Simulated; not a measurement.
# O3PbTi, a composed functional +U: a self-consistent calculation at fixed positions

Program: an electronic-structure code (development build), plane waves with its own PAW datasets. The cell is strained, with displaced atoms. It was generated, and needn't be a real material.

## Input

Lengths are in Å, energies in eV and positions fractional. Keys for the starting density, mixing and convergence are left out.

```yaml
crystal:
  lattice:
    - [3.98342755, 0.01732641, 0.00550373]
    - [0.01732641, 3.99571404, -0.02475668]
    - [0.00582926, -0.02622094, 4.22454569]
  atoms:
    - { symbol: O, position: [0.49219034, 0.01332006, 0.60782297] }
    - { symbol: O, position: [0.01910875, 0.48804809, 0.62875074] }
    - { symbol: O, position: [0.48721028, 0.5230345, 0.13432476] }
    - { symbol: Pb, position: [0.99755463, 0.99271464, 0.03228654] }
    - { symbol: Ti, position: [0.48789748, 0.4934591, 0.53925695] }
kpoints:
  mp_grid: { grid: [5, 5, 4], shift: [0.0, 0.0, 0.5] }
magnetization:
  spin_polarized: true
scf:
  occupations: { method: gaussian, width: 0.0228 }
hamiltonian:
  pseudopotentials: { kind: paw }
  xc: { exchange: r2scan, correlation: pbesol }
  hubbard:
    projectors: all-electron-ortho-atomic
    sites: [{ species: Ti, l: d, u_eff: 6.37 }]
basis:
  ecutwfc: 500
```

## Result

- Free energy: -16152.7387 eV per cell, -3230.5477 eV per atom (its zero depends on the PAW datasets)
- Energy extrapolated to zero smearing: -16152.7387 eV per cell
- Valence electrons: 44
- k-points at the start of the run: 50
- Spin: collinear, with every site's spin moment under 0.01 μB

Electrons near each atom are the smooth valence density's integral over a sphere (radii in Å: O 0.95, Pb 1.40, Ti 1.40). The spheres may overlap, only waves up to 11 Å⁻¹ are summed, and the values aren't ionic charges.

| Atom | Electrons |
|---|---|
| O 1 | 5.75 |
| O 2 | 5.76 |
| O 3 | 5.80 |
| Pb 4 | 11.74 |
| Ti 5 | 11.84 |

Eigenvalues of the Hubbard occupation matrices (spin up; spin down):

- Ti 5 3d: 0.11 0.16 0.16 0.26 0.29; 0.11 0.16 0.16 0.26 0.29

Long-wave Fourier components of the smooth valence density, as the integral over the cell of the density times exp(-iG·r), in electrons:

| h k l | d, Å | Re | Im |
|---|---|---|---|
| 0 0 1 | 4.224 | -3.25 | 3.33 |
| 0 1 0 | 3.995 | -4.19 | -0.02 |
| 1 0 0 | 3.983 | -4.24 | -1.82 |
| 0 1 -1 | 2.921 | 9.29 | 1.79 |
| 1 0 1 | 2.902 | 11.6 | 1.57 |
| 1 0 -1 | 2.894 | 10.7 | 0.29 |
| 0 1 1 | 2.885 | 11.4 | 1.30 |
| 1 1 0 | 2.833 | 9.25 | 1.32 |
| 1 -1 0 | 2.809 | 9.24 | 1.29 |
| 1 1 -1 | 2.360 | 8.49 | 6.99 |
| 1 -1 1 | 2.350 | 8.11 | -7.43 |
| 1 1 1 | 2.346 | 7.40 | -8.33 |
| 1 -1 -1 | 2.327 | 7.34 | 7.50 |
| 0 0 2 | 2.112 | 8.91 | -14.1 |

This state isn't known to be the ground state.
